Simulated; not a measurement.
# ZnTm, r2SCANh: a self-consistent calculation at fixed positions

Program: an electronic-structure code (development build), plane waves with its own PAW datasets. The cell matches entry 1539463 of the Crystallography Open Database, at 1.009 times its volume per atom.

## Input

Lengths are in Å, energies in eV and positions fractional. Keys for the starting density, mixing and convergence are left out.

```yaml
crystal:
  lattice:
    - [3.525013, 0.0, 0.0]
    - [0.0, 3.525013, 0.0]
    - [0.0, 0.0, 3.525013]
  atoms:
    - { symbol: Zn, position: [0.5, 0.5, 0.5], spin: 0.0 }
    - { symbol: Tm, position: [0.0, 0.0, 0.0], spin: 2.0 }
kpoints:
  mp_grid: { grid: [3, 3, 3], shift: [0, 0, 0] }
magnetization:
  spin_polarized: true
scf:
  occupations: { method: fermi_dirac }
hamiltonian:
  pseudopotentials: { kind: paw }
  xc: r2scanh
basis:
  ecutwfc: 500
```

## Result

The hybrid ran on the mesh above. Its free energy and density were then corrected to a 5×5×5 mesh, by adding the change that an r2SCAN run showed between the two meshes.

- Free energy: -16246.6668 eV per cell, -8123.3334 eV per atom (its zero depends on the PAW datasets)
- Valence electrons: 35
- Spin: collinear
- Total spin moment of the cell: about 1.5 μB

Electrons near each atom are the smooth valence density's integral over a sphere (radii in Å: Zn 1.40, Tm 1.40). The spheres may overlap, only waves up to 11 Å⁻¹ are summed, and the values aren't ionic charges. The spin moments are the program's own, from other spheres that don't overlap.

| Atom | Electrons | Spin moment, μB |
|---|---|---|
| Zn 1 | 11.41 | -0.10 |
| Tm 2 | 20.79 | 1.87 |

Long-wave Fourier components of the smooth valence density, as its integral over the cell times exp(-iG·r), in electrons:

| h k l | d, Å | Re | Im |
|---|---|---|---|
| 0 0 1 | 3.525 | 7.73 | 0.00 |
| 0 1 0 | 3.525 | 7.73 | 0.00 |
| 1 0 0 | 3.525 | 7.73 | 0.00 |
| 0 1 1 | 2.493 | 21.3 | 0.00 |
| 0 1 -1 | 2.493 | 21.3 | 0.00 |
| 1 0 1 | 2.493 | 21.3 | 0.00 |
| 1 0 -1 | 2.493 | 21.3 | 0.00 |
| 1 1 0 | 2.493 | 21.3 | 0.00 |
| 1 -1 0 | 2.493 | 21.3 | 0.00 |
| 1 1 1 | 2.035 | 5.40 | 0.00 |
| 1 1 -1 | 2.035 | 5.39 | 0.00 |
| 1 -1 1 | 2.035 | 5.39 | 0.00 |
| 1 -1 -1 | 2.035 | 5.40 | 0.00 |
| 0 0 2 | 1.762 | 15.8 | 0.00 |

This state isn't known to be the ground state. A hybrid can settle in a wrong state on a partly filled d or f shell, so these values are doubtful.
